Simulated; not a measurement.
# S6AuTa2, r2SCAN: a self-consistent calculation at fixed positions

Program: an electronic-structure code (development build), plane waves with its own PAW datasets. The cell is a known structure type with other elements put in, then strained and with its atoms displaced. It was generated, and needn't be a real material.

## Input

Lengths are in Å, energies in eV and positions fractional. Keys for the starting density, mixing and convergence are left out.

```yaml
crystal:
  lattice:
    - [-0.004351, 3.248156, 0.004588]
    - [5.919594, -1.631916, 0.024263]
    - [-1.621672, 1.613568, -8.949641]
  atoms:
    - { symbol: S, position: [0.026014, 0.784498, 0.756578] }
    - { symbol: S, position: [0.987598, 0.216881, 0.250484] }
    - { symbol: Au, position: [0.012109, 0.004541, 0.003931] }
    - { symbol: S, position: [0.779289, 0.681698, 0.1238] }
    - { symbol: S, position: [0.226742, 0.301347, 0.872145] }
    - { symbol: Ta, position: [0.313124, 0.924664, 0.295833] }
    - { symbol: Ta, position: [0.678443, 0.073839, 0.711173] }
    - { symbol: S, position: [0.346195, 0.22729, 0.533881] }
    - { symbol: S, position: [0.659643, 0.790409, 0.468535] }
kpoints:
  mp_grid: { grid: [6, 3, 2], shift: [0.0, 0.5, 0.5] }
magnetization:
  spin_polarized: false
scf:
  occupations: { method: methfessel_paxton, width: 0.0804 }
  lower_state_search: "off"
hamiltonian:
  pseudopotentials: { kind: paw }
  xc: r2scan
basis:
  ecutwfc: 500
```

## Result

- Free energy: -38494.0621 eV per cell, -4277.1180 eV per atom (its zero depends on the PAW datasets)
- Energy extrapolated to zero smearing: -38494.0615 eV per cell
- Valence electrons: 81
- k-points at the start of the run: 18
- Spin: not polarised

Electrons near each atom are the smooth valence density's integral over a sphere (radii in Å: S 1.32, Au 1.40, Ta 1.40). The spheres may overlap, only waves up to 11 Å⁻¹ are summed, and the values aren't ionic charges.

| Atom | Electrons |
|---|---|
| S 1 | 5.50 |
| S 2 | 5.50 |
| Au 3 | 18.16 |
| S 4 | 5.46 |
| S 5 | 5.60 |
| Ta 6 | 11.30 |
| Ta 7 | 11.36 |
| S 8 | 5.42 |
| S 9 | 5.50 |

Long-wave Fourier components of the smooth valence density, as its integral over the cell times exp(-iG·r), in electrons:

| h k l | d, Å | Re | Im |
|---|---|---|---|
| 0 0 1 | 8.944 | 8.74 | -0.13 |
| 0 1 0 | 5.818 | 35.5 | -0.68 |
| 0 1 -1 | 5.343 | -0.59 | -0.42 |
| 0 1 1 | 4.515 | 14.1 | -0.42 |
| 0 0 2 | 4.472 | -1.53 | 0.20 |
| 0 1 -2 | 3.907 | 1.12 | -0.56 |
| 0 1 2 | 3.269 | 0.88 | 0.21 |
| 1 -1 1 | 3.109 | 10.3 | -1.38 |
| 1 0 0 | 3.107 | 9.68 | -1.25 |
| 1 -1 0 | 3.060 | 10.5 | -0.99 |
| 1 0 1 | 3.053 | 10.6 | -1.44 |
| 0 0 3 | 2.982 | 12.5 | -1.51 |
| 0 2 -1 | 2.928 | 5.40 | -1.17 |
| 0 2 0 | 2.909 | 6.25 | -0.46 |

This state isn't known to be the ground state.
